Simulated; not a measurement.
# Ti2N2Br2, B3LYP: a self-consistent calculation at fixed positions

Program: an electronic-structure code (development build), plane waves with its own PAW datasets. The cell is strained, with displaced atoms. It was generated, and needn't be a real material.

## Input

Lengths are in Å, energies in eV and positions fractional. Keys for the starting density, mixing and convergence are left out.

```yaml
crystal:
  lattice:
    - [3.899511, 0.020669, 0.007577]
    - [0.017627, 3.330611, -0.015234]
    - [0.016076, -0.0379, 8.397775]
  atoms:
    - { symbol: Ti, position: [0.005787, 0.479032, 0.083771], spin: 1.0 }
    - { symbol: Ti, position: [0.494148, 0.995371, 0.915831], spin: 1.0 }
    - { symbol: "N", position: [0.002586, 0.99945, 0.943967], spin: 0.0 }
    - { symbol: "N", position: [0.505079, 0.502949, 0.050823], spin: 0.0 }
    - { symbol: Br, position: [0.021617, 0.975539, 0.333746], spin: 0.0 }
    - { symbol: Br, position: [0.502185, 0.484437, 0.668189], spin: 0.0 }
kpoints:
  mp_grid: { grid: [3, 3, 1], shift: [0, 0, 0] }
magnetization:
  spin_polarized: true
scf:
  occupations: { method: fermi_dirac }
hamiltonian:
  pseudopotentials: { kind: paw }
  xc: b3lyp
basis:
  ecutwfc: 420
```

## Result

The hybrid ran on the mesh above. Its free energy and density were then corrected to a 5×5×2 mesh, by adding the change that a BLYP run showed between the two meshes.

- Free energy: -11377.7088 eV per cell, -1896.2848 eV per atom (its zero depends on the PAW datasets)
- Valence electrons: 48
- k-points at the start of the run: 5
- Spin: collinear, with every site's spin moment under 0.01 μB

Electrons near each atom are the smooth valence density's integral over a sphere (radii in Å: Ti 1.40, N 1.02, Br 1.40). The spheres may overlap, only waves up to 11 Å⁻¹ are summed, and the values aren't ionic charges.

| Atom | Electrons |
|---|---|
| Ti 1 | 11.51 |
| Ti 2 | 11.58 |
| N 3 | 5.08 |
| N 4 | 5.09 |
| Br 5 | 6.10 |
| Br 6 | 6.11 |

Long-wave Fourier components of the smooth valence density, as the integral over the cell of the density times exp(-iG·r), in electrons:

| h k l | d, Å | Re | Im |
|---|---|---|---|
| 0 0 1 | 8.398 | 21.8 | 0.21 |
| 0 0 2 | 4.199 | 10.7 | 0.30 |
| 1 0 0 | 3.899 | -0.04 | -1.07 |
| 1 0 1 | 3.542 | -0.47 | -12.1 |
| 1 0 -1 | 3.531 | 0.35 | 11.6 |
| 0 1 0 | 3.330 | 0.04 | -0.53 |
| 0 1 -1 | 3.106 | -0.12 | -5.05 |
| 0 1 1 | 3.086 | 0.09 | 3.72 |
| 1 0 2 | 2.863 | 0.39 | -3.48 |
| 1 0 -2 | 2.852 | -0.47 | 3.39 |
| 0 0 3 | 2.799 | 8.57 | 0.09 |
| 0 1 -2 | 2.621 | 1.24 | -18.9 |
| 0 1 2 | 2.598 | -1.37 | 18.0 |
| 1 1 0 | 2.546 | -2.40 | -1.00 |

This state isn't known to be the ground state. A hybrid can settle in a wrong state on a partly filled d or f shell, so these values are doubtful.
